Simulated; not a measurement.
# Cu4Bi4S8, r2SCAN +U: a self-consistent calculation at fixed positions

Program: an electronic-structure code (development build), plane waves with its own PAW datasets. The cell is strained, with displaced atoms. It was generated, and needn't be a real material.

## Input

Lengths are in Å, energies in eV and positions fractional. Keys for the starting density, mixing and convergence are left out.

```yaml
crystal:
  lattice:
    - [6.133413, -0.031441, 0.048939]
    - [-0.020065, 3.970397, 0.003709]
    - [0.11574, 0.013747, 14.158131]
  atoms:
    - { symbol: Cu, position: [0.699607, 0.709947, 0.171251] }
    - { symbol: Cu, position: [0.755915, 0.270809, 0.67606] }
    - { symbol: Cu, position: [0.207297, 0.822271, 0.322103] }
    - { symbol: Cu, position: [0.268263, 0.322911, 0.830122] }
    - { symbol: Bi, position: [0.298293, 0.252728, 0.090269] }
    - { symbol: Bi, position: [0.285005, 0.764197, 0.569088] }
    - { symbol: Bi, position: [0.761142, 0.313681, 0.456612] }
    - { symbol: Bi, position: [0.747202, 0.717795, 0.934696] }
    - { symbol: S, position: [0.637942, 0.241094, 0.113461] }
    - { symbol: S, position: [0.83035, 0.765958, 0.607678] }
    - { symbol: S, position: [0.096999, 0.227776, 0.398441] }
    - { symbol: S, position: [0.313421, 0.75218, 0.893967] }
    - { symbol: S, position: [0.125909, 0.77189, 0.170094] }
    - { symbol: S, position: [0.382893, 0.245946, 0.699361] }
    - { symbol: S, position: [0.607816, 0.767031, 0.34534] }
    - { symbol: S, position: [0.855163, 0.246239, 0.81114] }
kpoints:
  mp_grid: { grid: [3, 5, 2], shift: [0.5, 0.0, 0.0] }
magnetization:
  spin_polarized: false
scf:
  occupations: { method: fermi_dirac, width: 0.0252 }
  lower_state_search: "off"
hamiltonian:
  pseudopotentials: { kind: paw }
  xc: r2scan
  hubbard: { projectors: atomic, sites: [{ species: Cu, l: d, u_eff: 3.25 }] }
basis:
  ecutwfc: 500
```

## Result

- Free energy: -83414.8704 eV per cell, -5213.4294 eV per atom (its zero depends on the PAW datasets)
- Energy extrapolated to zero smearing: -83414.8704 eV per cell
- Valence electrons: 184
- k-points at the start of the run: 16
- Spin: not polarised

Electrons near each atom are the smooth valence density's integral over a sphere (radii in Å: Cu 1.40, Bi 1.40, S 1.32). The spheres may overlap, only waves up to 11 Å⁻¹ are summed, and the values aren't ionic charges.

| Atom | Electrons |
|---|---|
| Cu 1 | 18.75 |
| Cu 2 | 19.21 |
| Cu 3 | 18.82 |
| Cu 4 | 19.35 |
| Bi 5 | 13.17 |
| Bi 6 | 12.58 |
| Bi 7 | 12.96 |
| Bi 8 | 12.64 |
| S 9 | 5.91 |
| S 10 | 5.41 |
| S 11 | 5.70 |
| S 12 | 5.59 |
| S 13 | 5.51 |
| S 14 | 5.56 |
| S 15 | 5.33 |
| S 16 | 5.51 |

Eigenvalues of the Hubbard occupation matrices (for one spin):

- Cu 1 3d: 0.98 0.99 0.99 0.99 1.00
- Cu 2 3d: 0.98 0.98 0.98 0.99 0.99
- Cu 3 3d: 0.98 0.98 0.99 0.99 0.99
- Cu 4 3d: 0.97 0.98 0.98 0.99 0.99

Long-wave Fourier components of the smooth valence density, as the integral over the cell of the density times exp(-iG·r), in electrons:

| h k l | d, Å | Re | Im |
|---|---|---|---|
| 0 0 1 | 14.157 | -0.62 | 0.98 |
| 0 0 2 | 7.078 | -15.5 | -4.61 |
| 1 0 0 | 6.133 | -7.63 | 1.52 |
| 1 0 1 | 5.661 | -14.2 | -3.91 |
| 1 0 -1 | 5.594 | -6.50 | -2.77 |
| 0 0 3 | 4.719 | -9.97 | -1.89 |
| 1 0 2 | 4.673 | 25.5 | 17.0 |
| 1 0 -2 | 4.598 | -26.9 | -5.54 |
| 0 1 0 | 3.970 | -9.10 | 0.13 |
| 0 1 1 | 3.825 | 34.7 | -9.64 |
| 0 1 -1 | 3.821 | -48.7 | 12.2 |
| 1 0 3 | 3.769 | 8.69 | 3.93 |
| 1 0 -3 | 3.711 | 3.59 | 0.83 |
| 0 0 4 | 3.539 | -39.4 | 2.79 |

This state isn't known to be the ground state.
